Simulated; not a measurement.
# CaAu2Ge2, r2SCAN: a self-consistent calculation at fixed positions

Program: an electronic-structure code (development build), plane waves with its own PAW datasets. The cell is strained, with displaced atoms. It was generated, and needn't be a real material.

## Input

Lengths are in Å, energies in eV and positions fractional. Keys for the starting density, mixing and convergence are left out.

```yaml
crystal:
  lattice:
    - [0.000363, 4.268033, -0.003384]
    - [4.312168, 0.000363, -0.02798]
    - [2.188572, 2.138105, -4.984589]
  atoms:
    - { symbol: Ca, position: [0.004638, 0.99312, 0.005451] }
    - { symbol: Au, position: [0.746563, 0.246834, 0.502711] }
    - { symbol: Au, position: [0.245654, 0.752387, 0.507338] }
    - { symbol: Ge, position: [0.380204, 0.362484, 0.255484] }
    - { symbol: Ge, position: [0.624287, 0.626779, 0.762728] }
kpoints:
  mp_grid: { grid: [5, 5, 4], shift: [0.0, 0.0, 0.0] }
magnetization:
  spin_polarized: false
scf:
  occupations: { method: methfessel_paxton, width: 0.0386 }
  lower_state_search: "off"
hamiltonian:
  pseudopotentials: { kind: paw }
  xc: r2scan
basis:
  ecutwfc: 500
```

## Result

- Free energy: -36756.1222 eV per cell, -7351.2244 eV per atom (its zero depends on the PAW datasets)
- Energy extrapolated to zero smearing: -36756.1223 eV per cell
- Valence electrons: 76
- k-points at the start of the run: 51
- Spin: not polarised

Electrons near each atom are the smooth valence density's integral over a sphere (radii in Å: Ca 1.40, Au 1.40, Ge 1.40). The spheres may overlap, only waves up to 11 Å⁻¹ are summed, and the values aren't ionic charges.

| Atom | Electrons |
|---|---|
| Ca 1 | 8.42 |
| Au 2 | 18.23 |
| Au 3 | 18.23 |
| Ge 4 | 13.45 |
| Ge 5 | 13.40 |

Long-wave Fourier components of the smooth valence density, as its integral over the cell times exp(-iG·r), in electrons:

| h k l | d, Å | Re | Im |
|---|---|---|---|
| 0 0 1 | 4.969 | -23.2 | 0.70 |
| 0 1 1 | 3.974 | -10.8 | 0.48 |
| 0 1 0 | 3.937 | -7.65 | -0.21 |
| 1 0 1 | 3.924 | -8.56 | 0.68 |
| 1 0 0 | 3.919 | -9.06 | 0.03 |
| 1 1 1 | 3.034 | 1.36 | -0.74 |
| 1 -1 0 | 3.033 | 1.30 | -1.87 |
| 0 1 2 | 2.643 | 17.3 | -1.11 |
| 1 0 2 | 2.619 | 16.4 | -2.02 |
| 1 0 -1 | 2.615 | 16.5 | 0.53 |
| 0 1 -1 | 2.611 | 17.6 | 1.54 |
| 1 1 2 | 2.601 | 26.5 | -1.12 |
| 1 -1 -1 | 2.598 | 26.7 | 0.93 |
| 1 -1 1 | 2.580 | 24.3 | -0.62 |

This state isn't known to be the ground state.
